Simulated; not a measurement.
# Co2As4, PBEsol: a self-consistent calculation at fixed positions

Program: an electronic-structure code (development build), plane waves with its own PAW datasets. The cell is a known structure type with other elements put in, at an estimated volume. It was generated, and needn't be a real material.

## Input

Lengths are in Å, energies in eV and positions fractional. Keys for the starting density, mixing and convergence are left out.

```yaml
crystal:
  lattice:
    - [5.359898, 0.0, 0.0]
    - [0.0, 6.105933, 0.0]
    - [0.0, 0.0, 2.93131]
  atoms:
    - { symbol: Co, position: [0.0, 0.0, 0.0] }
    - { symbol: Co, position: [0.5, 0.5, 0.5] }
    - { symbol: As, position: [0.17, 0.3666, 0.0] }
    - { symbol: As, position: [0.83, 0.6334, 0.0] }
    - { symbol: As, position: [0.67, 0.1334, 0.5] }
    - { symbol: As, position: [0.33, 0.8666, 0.5] }
kpoints:
  mp_grid: { grid: [4, 3, 6], shift: [0.5, 0.5, 0.0] }
magnetization:
  spin_polarized: false
scf:
  occupations: { method: fermi_dirac }
  lower_state_search: "off"
hamiltonian:
  pseudopotentials: { kind: paw }
  xc: pbesol
basis:
  ecutwfc: 420
```

## Result

- Free energy: -29439.7724 eV per cell, -4906.6287 eV per atom (its zero depends on the PAW datasets)
- Energy extrapolated to zero smearing: -29439.7144 eV per cell
- Valence electrons: 94
- k-points at the start of the run: 16
- Spin: not polarised

Electrons near each atom are the smooth valence density's integral over a sphere (radii in Å: Co 1.39, As 1.40). The spheres may overlap, only waves up to 11 Å⁻¹ are summed, and the values aren't ionic charges.

| Atom | Electrons |
|---|---|
| Co 1 | 16.99 |
| Co 2 | 16.99 |
| As 3 | 14.13 |
| As 4 | 14.13 |
| As 5 | 14.13 |
| As 6 | 14.13 |

Long-wave Fourier components of the smooth valence density, as its integral over the cell times exp(-iG·r), in electrons:

| h k l | d, Å | Re | Im |
|---|---|---|---|
| 1 1 0 | 4.028 | 13.4 | 0.00 |
| 1 -1 0 | 4.028 | 13.4 | 0.00 |
| 0 2 0 | 3.053 | 21.2 | 0.00 |
| 2 0 0 | 2.680 | 3.84 | 0.00 |
| 1 2 0 | 2.653 | 31.9 | 0.00 |
| 1 -2 0 | 2.653 | -31.9 | 0.00 |
| 0 1 1 | 2.643 | -1.04 | 0.00 |
| 0 1 -1 | 2.643 | -1.04 | 0.00 |
| 1 0 1 | 2.572 | 40.4 | 0.00 |
| 1 0 -1 | 2.572 | 40.4 | 0.00 |
| 2 1 0 | 2.454 | -21.7 | 0.00 |
| 2 -1 0 | 2.454 | 21.7 | 0.00 |
| 1 1 1 | 2.370 | -21.8 | 0.00 |
| 1 1 -1 | 2.370 | -21.8 | 0.00 |

This state isn't known to be the ground state.
